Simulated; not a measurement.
# BaMnCd2Sb2F2, revPBE: a self-consistent calculation at fixed positions

Program: an electronic-structure code (development build), plane waves with its own PAW datasets. The cell is a crystal's, with a point defect. It was generated, and needn't be a real material.

## Input

Lengths are in Å, energies in eV and positions fractional. Keys for the starting density, mixing and convergence are left out.

```yaml
crystal:
  lattice:
    - [4.250133, -0.020797, 0.012322]
    - [-0.020797, 4.251065, -0.01436]
    - [0.026209, -0.030545, 9.02495]
  atoms:
    - { symbol: Ba, position: [0.242458, 0.277664, 0.354998] }
    - { symbol: Mn, position: [0.764302, 0.808201, 0.634411] }
    - { symbol: Cd, position: [0.261477, 0.758312, 0.000661] }
    - { symbol: Cd, position: [0.735706, 0.273784, 0.017789] }
    - { symbol: Sb, position: [0.264124, 0.234322, 0.807641] }
    - { symbol: Sb, position: [0.790635, 0.759944, 0.161119] }
    - { symbol: F, position: [0.275489, 0.77341, 0.512847] }
    - { symbol: F, position: [0.774599, 0.259988, 0.495479] }
kpoints:
  mp_grid: { grid: [4, 4, 2], shift: [0.0, 0.0, 0.5] }
magnetization:
  spin_polarized: false
scf:
  occupations: { method: gaussian, width: 0.0301 }
  lower_state_search: "off"
hamiltonian:
  pseudopotentials: { kind: paw }
  xc: revpbe
basis:
  ecutwfc: 420
```

## Result

- Free energy: -40977.2047 eV per cell, -5122.1506 eV per atom (its zero depends on the PAW datasets)
- Energy extrapolated to zero smearing: -40977.1980 eV per cell
- Valence electrons: 109
- k-points at the start of the run: 16
- Spin: not polarised

Electrons near each atom are the smooth valence density's integral over a sphere (radii in Å: Ba 1.40, Mn 1.40, Cd 1.40, Sb 1.40, F 0.96). The spheres may overlap, only waves up to 11 Å⁻¹ are summed, and the values aren't ionic charges.

| Atom | Electrons |
|---|---|
| Ba 1 | 7.47 |
| Mn 2 | 13.75 |
| Cd 3 | 19.13 |
| Cd 4 | 19.15 |
| Sb 5 | 13.20 |
| Sb 6 | 13.66 |
| F 7 | 6.69 |
| F 8 | 6.71 |

Long-wave Fourier components of the smooth valence density, as its integral over the cell times exp(-iG·r), in electrons:

| h k l | d, Å | Re | Im |
|---|---|---|---|
| 0 0 1 | 9.025 | 21.8 | 3.21 |
| 0 0 2 | 4.512 | 28.3 | -13.8 |
| 0 1 0 | 4.251 | 4.22 | 6.09 |
| 1 0 0 | 4.250 | 0.57 | 6.28 |
| 0 1 -1 | 3.856 | -8.11 | -6.61 |
| 1 0 1 | 3.853 | 6.12 | -5.63 |
| 1 0 -1 | 3.836 | -10.5 | -0.57 |
| 0 1 1 | 3.836 | 1.05 | 2.62 |
| 0 1 -2 | 3.104 | -27.8 | 6.82 |
| 1 0 2 | 3.103 | 26.9 | -0.70 |
| 1 0 -2 | 3.085 | -32.3 | 5.10 |
| 0 1 2 | 3.084 | 23.6 | -1.17 |
| 1 -1 0 | 3.020 | -6.58 | -2.10 |
| 0 0 3 | 3.008 | 10.3 | -4.39 |

This state isn't known to be the ground state.
